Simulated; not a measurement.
# NH3, HSE06: a self-consistent calculation at fixed positions

Program: an electronic-structure code (development build), plane waves with its own PAW datasets. The system is an isolated atom, molecule or cluster in a periodic box.

## Input

Lengths are in Å, energies in eV and positions fractional. Keys for the starting density, mixing and convergence are left out.

```yaml
crystal:
  lattice:
    - [9.595291, 0.0, 0.0]
    - [0.0, 10.637652, 0.0]
    - [0.0, 0.0, 10.47763]
  atoms:
    - { symbol: "N", position: [0.472741289, 0.494838751, 0.513319871], spin: 1.0 }
    - { symbol: H, position: [0.524865222, 0.425640667, 0.556682052] }
    - { symbol: H, position: [0.492867952, 0.574359333, 0.567433341] }
    - { symbol: H, position: [0.527258711, 0.514544432, 0.432566659] }
kpoints:
  mp_grid: { grid: [1, 1, 1], shift: [0, 0, 0] }
magnetization:
  spin_polarized: true
scf:
  occupations: { method: gaussian, width: 0.0281 }
hamiltonian:
  pseudopotentials: { kind: paw }
  xc: hse06
basis:
  ecutwfc: 420
total_charge: -1
```

## Result

- Free energy: -434.1482 eV per cell, -108.5371 eV per atom (its zero depends on the PAW datasets)
- Valence electrons: 9
- k-points at the start of the run: 1
- Spin: collinear, with every site's spin moment under 0.01 μB

Electrons near each atom are the smooth valence density's integral over a sphere (radii in Å: N 1.02, H 0.66). The spheres may overlap, only waves up to 11 Å⁻¹ are summed, and the values aren't ionic charges.

| Atom | Electrons |
|---|---|
| N 1 | 5.45 |
| H 2 | 1.00 |
| H 3 | 0.93 |
| H 4 | 0.97 |

Long-wave Fourier components of the smooth valence density, as its integral over the cell times exp(-iG·r), in electrons:

| h k l | d, Å | Re | Im |
|---|---|---|---|
| 0 1 0 | 10.638 | -7.55 | -0.07 |
| 0 0 1 | 10.478 | -7.51 | 0.74 |
| 1 0 0 | 9.595 | -7.57 | -0.63 |
| 0 1 1 | 7.465 | 7.11 | -0.52 |
| 0 1 -1 | 7.465 | 7.08 | 0.75 |
| 1 1 0 | 7.125 | 7.10 | 0.78 |
| 1 -1 0 | 7.125 | 7.09 | 0.61 |
| 1 0 1 | 7.076 | 7.14 | 0.02 |
| 1 0 -1 | 7.076 | 6.97 | 1.38 |
| 1 1 1 | 5.892 | -6.77 | -0.17 |
| 1 1 -1 | 5.892 | -6.57 | -1.42 |
| 1 -1 1 | 5.892 | -6.74 | -0.01 |
| 1 -1 -1 | 5.892 | -6.59 | -1.17 |
| 0 2 0 | 5.319 | 6.38 | 0.19 |

This state isn't known to be the ground state.
